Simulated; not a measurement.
# Y2Ge2K2S8, r2SCAN: a self-consistent calculation at fixed positions

Program: an electronic-structure code (development build), plane waves with its own PAW datasets. The cell is a known structure type with other elements put in, at an estimated volume, with no exact symmetry. It was generated, and needn't be a real material.

## Input

Lengths are in Å, energies in eV and positions fractional. Keys for the starting density, mixing and convergence are left out.

```yaml
crystal:
  lattice:
    - [6.44359299, -0.00580996, 0.00719409]
    - [-0.00600256, 6.59031192, 0.02575562]
    - [-2.66857751, 0.03416619, 8.0674646]
  atoms:
    - { symbol: "Y", position: [0.238954, 0.489595, 0.548248] }
    - { symbol: "Y", position: [0.791329, 0.98191, 0.458163] }
    - { symbol: Ge, position: [0.78105, 0.48909, 0.671238] }
    - { symbol: Ge, position: [0.222441, 0.014777, 0.322946] }
    - { symbol: K, position: [0.247155, 0.505192, 0.065986] }
    - { symbol: K, position: [0.727445, 0.001929, 0.935377] }
    - { symbol: S, position: [0.592741, 0.510857, 0.843875] }
    - { symbol: S, position: [0.416832, 0.034161, 0.172396] }
    - { symbol: S, position: [0.019187, 0.769244, 0.697585] }
    - { symbol: S, position: [0.936054, 0.272814, 0.271176] }
    - { symbol: S, position: [0.986685, 0.232496, 0.692798] }
    - { symbol: S, position: [0.005982, 0.738507, 0.304399] }
    - { symbol: S, position: [0.570576, 0.602044, 0.40649] }
    - { symbol: S, position: [0.425643, 0.095221, 0.57071] }
kpoints:
  mp_grid: { grid: [3, 3, 3], shift: [0.5, 0.5, 0.0] }
magnetization:
  spin_polarized: false
scf:
  occupations: { method: fermi_dirac }
  lower_state_search: "off"
hamiltonian:
  pseudopotentials: { kind: paw }
  xc: r2scan
basis:
  ecutwfc: 500
```

## Result

- Free energy: -26675.8850 eV per cell, -1905.4204 eV per atom (its zero depends on the PAW datasets)
- Energy extrapolated to zero smearing: -26675.8850 eV per cell
- Valence electrons: 116
- k-points at the start of the run: 14
- Spin: not polarised

Electrons near each atom are the smooth valence density's integral over a sphere (radii in Å: Y 1.40, Ge 1.40, K 1.40, S 1.32). The spheres may overlap, only waves up to 11 Å⁻¹ are summed, and the values aren't ionic charges.

| Atom | Electrons |
|---|---|
| Y 1 | 8.74 |
| Y 2 | 8.91 |
| Ge 3 | 13.36 |
| Ge 4 | 13.49 |
| K 5 | 7.82 |
| K 6 | 7.81 |
| S 7 | 5.38 |
| S 8 | 5.51 |
| S 9 | 5.45 |
| S 10 | 5.32 |
| S 11 | 5.54 |
| S 12 | 5.45 |
| S 13 | 5.35 |
| S 14 | 5.46 |

Long-wave Fourier components of the smooth valence density, as the integral over the cell of the density times exp(-iG·r), in electrons:

| h k l | d, Å | Re | Im |
|---|---|---|---|
| 0 0 1 | 8.070 | -25.6 | -1.23 |
| 0 1 0 | 6.590 | 0.08 | -1.97 |
| 1 0 0 | 6.120 | 8.48 | 1.38 |
| 1 0 -1 | 5.834 | 15.3 | -0.16 |
| 0 1 1 | 5.124 | 0.81 | -22.5 |
| 0 1 -1 | 5.085 | -2.02 | 21.6 |
| 1 1 0 | 4.486 | -1.32 | -1.84 |
| 1 -1 0 | 4.483 | 1.47 | -3.09 |
| 1 -1 -1 | 4.379 | -4.78 | 10.2 |
| 1 1 -1 | 4.357 | 2.70 | 7.01 |
| 1 0 1 | 4.275 | -27.8 | 0.33 |
| 0 0 2 | 4.035 | -5.14 | -1.45 |
| 1 0 -2 | 3.991 | -8.12 | 2.11 |
| 1 1 1 | 3.594 | -0.74 | 8.71 |

This state isn't known to be the ground state.
